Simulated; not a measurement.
# S2RbCs2, HSE06: a self-consistent calculation at fixed positions

Program: an electronic-structure code (development build), plane waves with its own PAW datasets. The cell is a known structure type with other elements put in, at an estimated volume. It was generated, and needn't be a real material.

## Input

Lengths are in Å, energies in eV and positions fractional. Keys for the starting density, mixing and convergence are left out.

```yaml
crystal:
  lattice:
    - [0.0, 0.0, 3.818979]
    - [5.177654, -3.845208, 1.909489]
    - [5.177654, 3.845208, -1.909489]
  atoms:
    - { symbol: S, position: [0.705, 0.795, 0.205] }
    - { symbol: S, position: [0.295, 0.205, 0.795] }
    - { symbol: Rb, position: [0.0, 0.0, 0.0] }
    - { symbol: Cs, position: [0.5, 0.685, 0.685] }
    - { symbol: Cs, position: [0.5, 0.315, 0.315] }
kpoints:
  mp_grid: { grid: [3, 2, 2], shift: [0, 0, 0] }
magnetization:
  spin_polarized: false
scf:
  occupations: { method: cold, width: 0.06 }
hamiltonian:
  pseudopotentials: { kind: paw }
  xc: hse06
basis:
  ecutwfc: 420
```

## Result

The hybrid ran on the mesh above. Its free energy and density were then corrected to a 5×3×3 mesh, by adding the change that a PBE run showed between the two meshes.

- Free energy: -16425.9721 eV per cell, -3285.1944 eV per atom (its zero depends on the PAW datasets)
- Valence electrons: 39
- k-points at the start of the run: 6
- Spin: not polarised

Electrons near each atom are the smooth valence density's integral over a sphere (radii in Å: S 1.32, Rb 1.40, Cs 1.40). The spheres may overlap, only waves up to 11 Å⁻¹ are summed, and the values aren't ionic charges.

| Atom | Electrons |
|---|---|
| S 1 | 5.39 |
| S 2 | 5.39 |
| Rb 3 | 7.97 |
| Cs 4 | 6.71 |
| Cs 5 | 6.71 |

Long-wave Fourier components of the smooth valence density, as its integral over the cell times exp(-iG·r), in electrons:

| h k l | d, Å | Re | Im |
|---|---|---|---|
| 0 0 1 | 6.174 | 4.79 | 0.00 |
| 0 1 0 | 6.174 | 4.79 | 0.00 |
| 0 1 1 | 5.178 | 8.35 | 0.00 |
| 0 1 -1 | 3.845 | 7.80 | 0.00 |
| 1 0 -1 | 3.583 | 1.19 | 0.00 |
| 1 1 0 | 3.583 | 1.19 | 0.00 |
| 1 0 0 | 3.421 | -4.66 | 0.00 |
| 1 1 -1 | 3.421 | -4.66 | 0.00 |
| 0 1 2 | 3.149 | 12.2 | 0.00 |
| 0 2 1 | 3.149 | 12.2 | 0.00 |
| 0 0 2 | 3.087 | -4.79 | 0.00 |
| 0 2 0 | 3.087 | -4.79 | 0.00 |
| 1 -1 -1 | 2.854 | 6.29 | 0.00 |
| 1 0 -2 | 2.854 | 6.30 | 0.00 |

This state isn't known to be the ground state.
